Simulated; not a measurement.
# PrAl3, PBE: a self-consistent calculation at fixed positions

Program: an electronic-structure code (development build), plane waves with its own PAW datasets. The cell is a known structure type with other elements put in, then strained and with its atoms displaced. It was generated, and needn't be a real material.

## Input

Lengths are in Å, energies in eV and positions fractional. Keys for the starting density, mixing and convergence are left out.

```yaml
crystal:
  lattice:
    - [-0.035539, 4.217076, 0.003322]
    - [4.345947, -0.035539, -0.018341]
    - [2.175593, 2.087075, -4.66521]
  atoms:
    - { symbol: Pr, position: [0.516137, 0.500455, 0.000861] }
    - { symbol: Al, position: [0.966492, 0.967089, 0.020875] }
    - { symbol: Al, position: [0.80262, 0.26582, 0.477945] }
    - { symbol: Al, position: [0.224311, 0.754093, 0.515715] }
kpoints:
  mp_grid: { grid: [5, 5, 4], shift: [0.0, 0.0, 0.0] }
magnetization:
  spin_polarized: false
scf:
  occupations: { method: fermi_dirac }
  lower_state_search: "off"
hamiltonian:
  pseudopotentials: { kind: paw }
  xc: pbe
basis:
  ecutwfc: 420
```

## Result

- Free energy: -8547.2148 eV per cell, -2136.8037 eV per atom (its zero depends on the PAW datasets)
- Energy extrapolated to zero smearing: -8547.0112 eV per cell
- Valence electrons: 22
- k-points at the start of the run: 51
- Spin: not polarised

Electrons near each atom are the smooth valence density's integral over a sphere (radii in Å: Pr 1.40, Al 1.40). The spheres may overlap, only waves up to 11 Å⁻¹ are summed, and the values aren't ionic charges.

| Atom | Electrons |
|---|---|
| Pr 1 | 10.56 |
| Al 2 | 2.00 |
| Al 3 | 1.97 |
| Al 4 | 1.97 |

Long-wave Fourier components of the smooth valence density, as its integral over the cell times exp(-iG·r), in electrons:

| h k l | d, Å | Re | Im |
|---|---|---|---|
| 0 0 1 | 4.658 | 7.40 | -0.32 |
| 0 1 1 | 3.951 | -6.75 | 0.18 |
| 0 1 0 | 3.925 | -6.63 | 0.27 |
| 1 0 0 | 3.844 | -5.81 | 0.96 |
| 1 0 1 | 3.839 | -6.65 | 0.94 |
| 1 -1 0 | 3.051 | 5.07 | -0.54 |
| 1 1 1 | 3.001 | 4.91 | -0.33 |
| 1 -1 -1 | 2.561 | 4.60 | -0.38 |
| 1 -1 1 | 2.544 | 4.58 | -0.45 |
| 0 1 2 | 2.537 | -4.00 | 0.06 |
| 1 1 2 | 2.529 | 4.48 | -0.46 |
| 1 1 0 | 2.517 | 4.33 | -0.39 |
| 0 1 -1 | 2.516 | -3.98 | 0.05 |
| 1 0 -1 | 2.502 | -4.06 | 0.46 |

This state isn't known to be the ground state.
